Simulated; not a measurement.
# Cu2Ga2Se4, LDA: a self-consistent calculation at fixed positions

Program: an electronic-structure code (development build), plane waves with its own PAW datasets. The cell is a known structure type with other elements put in, then strained and with its atoms displaced. It was generated, and needn't be a real material.

## Input

Lengths are in Å, energies in eV and positions fractional. Keys for the starting density, mixing and convergence are left out.

```yaml
crystal:
  lattice:
    - [0.022592, 5.598135, 0.048189]
    - [5.555225, 0.022592, -0.071843]
    - [2.859261, 2.763174, -5.427379]
  atoms:
    - { symbol: Cu, position: [0.98916, 0.008193, 0.010612], spin: 1, spin_axis: [-0.35637, 0.68634, -0.63399] }
    - { symbol: Cu, position: [0.698641, 0.275483, 0.520106], spin: 1, spin_axis: [-0.34586, -0.84096, -0.41613] }
    - { symbol: Ga, position: [0.487407, 0.4987, 0.009853] }
    - { symbol: Ga, position: [0.267343, 0.765932, 0.46777] }
    - { symbol: Se, position: [0.412767, 0.420685, 0.71271] }
    - { symbol: Se, position: [0.575273, 0.121869, 0.230817] }
    - { symbol: Se, position: [0.868665, 0.842792, 0.755113] }
    - { symbol: Se, position: [0.14698, 0.600175, 0.23885] }
kpoints:
  mp_grid: { grid: [4, 4, 4], shift: [0.5, 0.0, 0.0] }
magnetization:
  noncollinear: true
  spin_orbit: false
scf:
  occupations: { method: gaussian, width: 0.0308 }
hamiltonian:
  pseudopotentials: { kind: paw }
  xc: lda
basis:
  ecutwfc: 420
```

## Result

- Free energy: -42059.5885 eV per cell, -5257.4486 eV per atom (its zero depends on the PAW datasets)
- Energy extrapolated to zero smearing: -42059.5885 eV per cell
- Valence electrons: 128
- k-points at the start of the run: 32
- Spin: spinor wavefunctions, with every site's spin moment under 0.01 μB

Electrons near each atom are the smooth valence density's integral over a sphere (radii in Å: Cu 1.40, Ga 1.40, Se 1.40). The spheres may overlap, only waves up to 11 Å⁻¹ are summed, and the values aren't ionic charges.

| Atom | Electrons |
|---|---|
| Cu 1 | 18.40 |
| Cu 2 | 18.82 |
| Ga 3 | 12.74 |
| Ga 4 | 12.54 |
| Se 5 | 15.53 |
| Se 6 | 15.49 |
| Se 7 | 15.13 |
| Se 8 | 15.30 |

Long-wave Fourier components of the smooth valence density, as its integral over the cell times exp(-iG·r), in electrons:

| h k l | d, Å | Re | Im |
|---|---|---|---|
| 0 0 1 | 5.414 | 0.18 | -2.12 |
| 1 0 0 | 5.008 | -6.93 | 3.73 |
| 0 1 1 | 4.995 | 8.90 | 2.36 |
| 1 0 1 | 4.937 | 2.63 | -2.16 |
| 0 1 0 | 4.890 | -1.27 | -3.36 |
| 1 1 1 | 3.959 | -0.49 | 6.53 |
| 1 -1 0 | 3.926 | 2.63 | -6.15 |
| 1 -1 -1 | 3.225 | 39.9 | -33.7 |
| 1 1 2 | 3.205 | 57.7 | -44.9 |
| 1 1 0 | 3.186 | 47.1 | 44.3 |
| 1 -1 1 | 3.133 | 44.0 | 50.7 |
| 0 1 2 | 3.063 | -3.46 | -5.77 |
| 1 0 -1 | 3.058 | 22.8 | -3.77 |
| 1 0 2 | 3.009 | 7.92 | 12.3 |

This state isn't known to be the ground state.
